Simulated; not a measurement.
# EuCuO2, r2SCAN: a self-consistent calculation at fixed positions

Program: an electronic-structure code (development build), plane waves with its own PAW datasets. The cell is a known structure type with other elements put in, at an estimated volume. It was generated, and needn't be a real material.

## Input

Lengths are in Å, energies in eV and positions fractional. Keys for the starting density, mixing and convergence are left out.

```yaml
crystal:
  lattice:
    - [4.11571909, 0.0, 0.0]
    - [0.0, 4.11571909, 0.0]
    - [0.0, 0.0, 3.39121799]
  atoms:
    - { symbol: Eu, position: [0.5, 0.5, 0.5] }
    - { symbol: Cu, position: [0.0, 0.0, 0.0] }
    - { symbol: O, position: [0.0, 0.5, 0.0] }
    - { symbol: O, position: [0.5, 0.0, 0.0] }
kpoints:
  mp_grid: { grid: [5, 5, 5], shift: [0.5, 0.5, 0.0] }
magnetization:
  spin_polarized: true
scf:
  occupations: { method: methfessel_paxton, width: 0.2533 }
hamiltonian:
  pseudopotentials: { kind: paw }
  xc: r2scan
basis:
  ecutwfc: 500
```

## Result

- Free energy: -16551.4845 eV per cell, -4137.8711 eV per atom (its zero depends on the PAW datasets)
- Energy extrapolated to zero smearing: -16551.4800 eV per cell
- Valence electrons: 48
- k-points at the start of the run: 18
- Spin: collinear
- Total spin moment of the cell: about 6.5 μB

Electrons near each atom are the smooth valence density's integral over a sphere (radii in Å: Eu 1.40, Cu 1.40, O 0.95). The spheres may overlap, only waves up to 11 Å⁻¹ are summed, and the values aren't ionic charges. The spin moments are the program's own, from other spheres that don't overlap.

| Atom | Electrons | Spin moment, μB |
|---|---|---|
| Eu 1 | 14.65 | 6.50 |
| Cu 2 | 18.64 | -0.07 |
| O 3 | 5.62 | -0.07 |
| O 4 | 5.62 | -0.07 |

Long-wave Fourier components of the smooth valence density, as the integral over the cell of the density times exp(-iG·r), in electrons:

| h k l | d, Å | Re | Im |
|---|---|---|---|
| 0 1 0 | 4.116 | 4.10 | 0.00 |
| 1 0 0 | 4.116 | 4.10 | 0.00 |
| 0 0 1 | 3.391 | 14.3 | 0.00 |
| 1 1 0 | 2.910 | 14.9 | 0.00 |
| 1 -1 0 | 2.910 | 14.9 | 0.00 |
| 0 1 1 | 2.617 | 22.1 | 0.00 |
| 0 1 -1 | 2.617 | 22.1 | 0.00 |
| 1 0 1 | 2.617 | 22.1 | 0.00 |
| 1 0 -1 | 2.617 | 22.1 | 0.00 |
| 1 1 1 | 2.208 | -1.50 | 0.00 |
| 1 1 -1 | 2.208 | -1.50 | 0.00 |
| 1 -1 1 | 2.208 | -1.50 | 0.00 |
| 1 -1 -1 | 2.208 | -1.50 | 0.00 |
| 0 2 0 | 2.058 | 24.3 | 0.00 |

This state isn't known to be the ground state.
